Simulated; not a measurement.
# Rh8Ba4B7, r2SCAN: a self-consistent calculation at fixed positions

Program: an electronic-structure code (development build), plane waves with its own PAW datasets. The cell is a crystal's, with a point defect. It was generated, and needn't be a real material.

## Input

Lengths are in Å, energies in eV and positions fractional. Keys for the starting density, mixing and convergence are left out.

```yaml
crystal:
  lattice:
    - [-1.902169, 1.955285, 5.797381]
    - [7.974065, 0.116338, 0.08667]
    - [0.116338, 8.154372, -0.07548]
  atoms:
    - { symbol: Rh, position: [0.498919, 0.141508, 0.623201] }
    - { symbol: Rh, position: [0.499003, 0.628905, 0.636236] }
    - { symbol: Rh, position: [0.497834, 0.121478, 0.131283] }
    - { symbol: Rh, position: [0.498431, 0.625647, 0.127466] }
    - { symbol: Rh, position: [0.505737, 0.385333, 0.875353] }
    - { symbol: Rh, position: [0.520605, 0.876964, 0.876485] }
    - { symbol: Rh, position: [0.489209, 0.368906, 0.378462] }
    - { symbol: Rh, position: [0.495755, 0.874317, 0.375351] }
    - { symbol: Ba, position: [0.988817, 0.996953, 0.015295] }
    - { symbol: Ba, position: [0.001228, 0.501681, 0.985734] }
    - { symbol: Ba, position: [0.997631, 0.003615, 0.491002] }
    - { symbol: Ba, position: [0.004309, 0.507744, 0.501314] }
    - { symbol: B, position: [0.63042, 0.171478, 0.858729] }
    - { symbol: B, position: [0.648478, 0.658348, 0.833597] }
    - { symbol: B, position: [0.644703, 0.158957, 0.323552] }
    - { symbol: B, position: [0.629629, 0.657946, 0.34377] }
    - { symbol: B, position: [0.375737, 0.341202, 0.665002] }
    - { symbol: B, position: [0.369713, 0.839432, 0.659557] }
    - { symbol: B, position: [0.362552, 0.333682, 0.1513] }
kpoints:
  mp_grid: { grid: [3, 3, 3], shift: [0.5, 0.0, 0.5] }
magnetization:
  spin_polarized: false
scf:
  occupations: { method: gaussian, width: 0.065 }
  lower_state_search: "off"
hamiltonian:
  pseudopotentials: { kind: paw }
  xc: r2scan
basis:
  ecutwfc: 500
```

## Result

- Free energy: -76283.4895 eV per cell, -4014.9205 eV per atom (its zero depends on the PAW datasets)
- Energy extrapolated to zero smearing: -76283.4793 eV per cell
- Valence electrons: 197
- k-points at the start of the run: 14
- Spin: not polarised

Electrons near each atom are the smooth valence density's integral over a sphere (radii in Å: Rh 1.40, Ba 1.40, B 1.15). The spheres may overlap, only waves up to 11 Å⁻¹ are summed, and the values aren't ionic charges.

| Atom | Electrons |
|---|---|
| Rh 1 | 16.47 |
| Rh 2 | 16.58 |
| Rh 3 | 16.53 |
| Rh 4 | 16.33 |
| Rh 5 | 16.67 |
| Rh 6 | 16.34 |
| Rh 7 | 16.46 |
| Rh 8 | 16.39 |
| Ba 9 | 7.34 |
| Ba 10 | 7.34 |
| Ba 11 | 7.34 |
| Ba 12 | 7.34 |
| B 13 | 2.78 |
| B 14 | 2.89 |
| B 15 | 2.81 |
| B 16 | 2.76 |
| B 17 | 2.98 |
| B 18 | 2.73 |
| B 19 | 2.78 |

Long-wave Fourier components of the smooth valence density, as its integral over the cell times exp(-iG·r), in electrons:

| h k l | d, Å | Re | Im |
|---|---|---|---|
| 0 0 1 | 7.741 | -0.98 | 1.82 |
| 0 1 0 | 7.594 | -2.34 | -2.20 |
| 1 0 0 | 5.836 | -102 | 2.99 |
| 0 1 1 | 5.783 | -3.36 | -2.88 |
| 1 0 1 | 5.576 | -0.49 | 2.39 |
| 1 -1 0 | 5.508 | 4.62 | 0.78 |
| 0 1 -1 | 5.119 | 1.40 | 4.03 |
| 1 -1 1 | 5.006 | 1.20 | 1.98 |
| 1 1 1 | 4.113 | 1.25 | 0.77 |
| 1 -1 -1 | 4.103 | 1.98 | 2.03 |
| 1 0 -1 | 4.085 | 1.78 | 4.98 |
| 1 1 0 | 4.068 | -1.05 | 4.12 |
| 0 0 2 | 3.870 | 12.2 | 2.08 |
| 1 0 2 | 3.825 | 14.9 | -0.85 |

This state isn't known to be the ground state.
